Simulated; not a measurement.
# Si2ThOs2, a composed functional: a self-consistent calculation at fixed positions

Program: an electronic-structure code (development build), plane waves with its own PAW datasets. The cell is strained, with displaced atoms. It was generated, and needn't be a real material.

## Input

Lengths are in Å, energies in eV and positions fractional. Keys for the starting density, mixing and convergence are left out.

```yaml
crystal:
  lattice:
    - [-0.046518, 4.095159, -0.018025]
    - [4.151882, -0.046518, -0.003726]
    - [2.057044, 2.045423, -4.940956]
  atoms:
    - { symbol: Si, position: [0.319405, 0.344414, 0.274202] }
    - { symbol: Si, position: [0.633542, 0.646305, 0.759224] }
    - { symbol: Th, position: [0.019651, 0.950341, 0.022519] }
    - { symbol: Os, position: [0.773899, 0.221674, 0.523526], spin: 2.0 }
    - { symbol: Os, position: [0.24435, 0.831387, 0.46169], spin: 2.0 }
kpoints:
  mp_grid: { grid: [3, 3, 2], shift: [0, 0, 0] }
magnetization:
  spin_polarized: true
scf:
  occupations: { method: fermi_dirac }
hamiltonian:
  pseudopotentials: { kind: paw }
  xc: { exchange: pbe, correlation: pbe, exx: { coeff: 0.232 } }
basis:
  ecutwfc: 420
```

## Result

The hybrid ran on the mesh above. Its free energy and density were then corrected to a 5×5×4 mesh, by adding the change that a PBE run showed between the two meshes.

- Free energy: -37272.5950 eV per cell, -7454.5190 eV per atom (its zero depends on the PAW datasets)
- Valence electrons: 52
- k-points at the start of the run: 10
- Spin: collinear, with every site's spin moment under 0.01 μB

Electrons near each atom are the smooth valence density's integral over a sphere (radii in Å: Si 1.40, Th 1.40, Os 1.40). The spheres may overlap, only waves up to 11 Å⁻¹ are summed, and the values aren't ionic charges.

| Atom | Electrons |
|---|---|
| Si 1 | 5.22 |
| Si 2 | 4.13 |
| Th 3 | 8.58 |
| Os 4 | 15.46 |
| Os 5 | 15.56 |

Long-wave Fourier components of the smooth valence density, as its integral over the cell times exp(-iG·r), in electrons:

| h k l | d, Å | Re | Im |
|---|---|---|---|
| 0 0 1 | 4.930 | -18.0 | -2.27 |
| 0 1 1 | 3.829 | -0.61 | 1.63 |
| 0 1 0 | 3.823 | 10.9 | 0.44 |
| 1 0 1 | 3.793 | -3.92 | -1.57 |
| 1 0 0 | 3.770 | 5.67 | -1.16 |
| 1 -1 0 | 2.948 | -10.8 | -3.07 |
| 1 1 1 | 2.883 | -12.0 | 3.49 |
| 0 1 2 | 2.579 | 2.82 | 0.00 |
| 0 1 -1 | 2.574 | -4.25 | 3.02 |
| 1 0 2 | 2.574 | 10.3 | -0.83 |
| 1 0 -1 | 2.552 | 5.09 | 0.17 |
| 1 -1 1 | 2.536 | 13.8 | 0.56 |
| 1 -1 -1 | 2.525 | 16.6 | 0.19 |
| 1 1 2 | 2.497 | 17.1 | -2.17 |

This state isn't known to be the ground state.
